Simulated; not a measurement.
# Ga2Na2P4K4, PBE: a self-consistent calculation at fixed positions

Program: an electronic-structure code (development build), plane waves with its own PAW datasets. The cell is a known structure type with other elements put in, then strained and with its atoms displaced. It was generated, and needn't be a real material.

## Input

Lengths are in Å, energies in eV and positions fractional. Keys for the starting density, mixing and convergence are left out.

```yaml
crystal:
  lattice:
    - [-0.04245, 5.155976, -0.070922]
    - [6.272936, -2.631278, 0.053243]
    - [-0.114064, 2.725548, -10.748775]
  atoms:
    - { symbol: Ga, position: [0.495865, 0.012953, 0.004162] }
    - { symbol: Na, position: [0.298196, 0.460773, 0.86178] }
    - { symbol: Na, position: [0.702211, 0.536311, 0.110858] }
    - { symbol: P, position: [0.476017, 0.285662, 0.381693] }
    - { symbol: P, position: [0.60377, 0.715175, 0.628884] }
    - { symbol: K, position: [0.010972, 0.846762, 0.826925] }
    - { symbol: K, position: [0.968857, 0.132907, 0.177073] }
    - { symbol: Ga, position: [0.465529, 0.467255, 0.510043] }
    - { symbol: P, position: [0.328077, 0.712182, 0.075643] }
    - { symbol: P, position: [0.702209, 0.248764, 0.920325] }
    - { symbol: K, position: [0.156017, 0.774932, 0.383688] }
    - { symbol: K, position: [0.783694, 0.225848, 0.592846] }
kpoints:
  mp_grid: { grid: [4, 3, 2], shift: [0.0, 0.0, 0.0] }
magnetization:
  spin_polarized: false
scf:
  occupations: { method: fermi_dirac }
  lower_state_search: "off"
hamiltonian:
  pseudopotentials: { kind: paw }
  xc: pbe
basis:
  ecutwfc: 420
```

## Result

- Free energy: -19711.9646 eV per cell, -1642.6637 eV per atom (its zero depends on the PAW datasets)
- Energy extrapolated to zero smearing: -19711.9643 eV per cell
- Valence electrons: 100
- k-points at the start of the run: 14
- Spin: not polarised

Electrons near each atom are the smooth valence density's integral over a sphere (radii in Å: Ga 1.40, Na 1.40, P 1.39, K 1.40). The spheres may overlap, only waves up to 11 Å⁻¹ are summed, and the values aren't ionic charges.

| Atom | Electrons |
|---|---|
| Ga 1 | 13.14 |
| Na 2 | 8.31 |
| Na 3 | 8.33 |
| P 4 | 5.21 |
| P 5 | 4.65 |
| K 6 | 7.83 |
| K 7 | 7.83 |
| Ga 8 | 13.09 |
| P 9 | 4.70 |
| P 10 | 5.41 |
| K 11 | 7.84 |
| K 12 | 7.86 |

Long-wave Fourier components of the smooth valence density, as its integral over the cell times exp(-iG·r), in electrons:

| h k l | d, Å | Re | Im |
|---|---|---|---|
| 0 0 1 | 10.710 | 8.15 | 0.79 |
| 0 1 0 | 6.251 | -6.82 | -2.89 |
| 0 1 -1 | 5.425 | 14.7 | 5.05 |
| 0 1 1 | 5.372 | 13.8 | 0.34 |
| 0 0 2 | 5.355 | 22.4 | -1.17 |
| 1 -1 1 | 4.707 | -18.0 | 3.27 |
| 1 -1 0 | 4.648 | 1.45 | -3.04 |
| 1 0 1 | 4.646 | 0.26 | -0.71 |
| 1 0 0 | 4.605 | -16.6 | 1.06 |
| 0 1 -2 | 4.089 | 1.22 | -5.70 |
| 0 1 2 | 4.044 | -9.90 | -3.54 |
| 1 -1 2 | 4.035 | 0.17 | -4.12 |
| 1 0 2 | 3.986 | -4.75 | 5.31 |
| 1 -1 -1 | 3.926 | -5.44 | -0.90 |

This state isn't known to be the ground state.
